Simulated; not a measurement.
# SrSb2Cd2, a composed functional: a self-consistent calculation at fixed positions

Program: an electronic-structure code (development build), plane waves with its own PAW datasets. The cell is a crystal's, with a point defect. It was generated, and needn't be a real material.

## Input

Lengths are in Å, energies in eV and positions fractional. Keys for the starting density, mixing and convergence are left out.

```yaml
crystal:
  lattice:
    - [2.310205, 4.102135, 0.041366]
    - [-2.323937, 4.110063, -0.005256]
    - [0.077442, 0.03463, 7.844491]
  atoms:
    - { symbol: Sr, position: [0.970456, 0.974906, 0.030594] }
    - { symbol: Sb, position: [0.27917, 0.351907, 0.634035] }
    - { symbol: Cd, position: [0.640194, 0.703871, 0.346659] }
    - { symbol: Sb, position: [0.356886, 0.363072, 0.235988] }
    - { symbol: Cd, position: [0.679662, 0.667265, 0.774859] }
kpoints:
  mp_grid: { grid: [5, 5, 3], shift: [0.5, 0.0, 0.0] }
magnetization:
  spin_polarized: false
scf:
  occupations: { method: fermi_dirac }
  lower_state_search: "off"
hamiltonian:
  pseudopotentials: { kind: paw }
  xc: { exchange: r2scan, correlation: pbesol }
basis:
  ecutwfc: 500
```

## Result

- Free energy: -33133.5308 eV per cell, -6626.7062 eV per atom (its zero depends on the PAW datasets)
- Energy extrapolated to zero smearing: -33133.5133 eV per cell
- Valence electrons: 80
- k-points at the start of the run: 38
- Spin: not polarised

Electrons near each atom are the smooth valence density's integral over a sphere (radii in Å: Sr 1.40, Sb 1.40, Cd 1.40). The spheres may overlap, only waves up to 11 Å⁻¹ are summed, and the values aren't ionic charges.

| Atom | Electrons |
|---|---|
| Sr 1 | 8.09 |
| Sb 2 | 13.08 |
| Cd 3 | 18.70 |
| Sb 4 | 13.32 |
| Cd 5 | 18.82 |

Long-wave Fourier components of the smooth valence density, as its integral over the cell times exp(-iG·r), in electrons:

| h k l | d, Å | Re | Im |
|---|---|---|---|
| 0 0 1 | 7.843 | -7.19 | -1.89 |
| 1 1 0 | 4.106 | -21.7 | -5.16 |
| 0 1 0 | 4.042 | -20.0 | 12.7 |
| 1 0 0 | 4.029 | -19.6 | 8.28 |
| 0 0 2 | 3.921 | -26.6 | 4.46 |
| 1 1 1 | 3.651 | 19.9 | -2.99 |
| 1 1 -1 | 3.624 | 6.14 | 8.86 |
| 1 0 1 | 3.616 | 6.20 | 7.93 |
| 0 1 -1 | 3.612 | 12.6 | 2.27 |
| 0 1 1 | 3.574 | 7.43 | -3.29 |
| 1 0 -1 | 3.553 | 14.4 | -2.90 |
| 1 1 2 | 2.849 | 37.3 | 1.62 |
| 1 0 2 | 2.841 | -4.66 | -15.0 |
| 0 1 -2 | 2.833 | 40.1 | -6.25 |

This state isn't known to be the ground state.
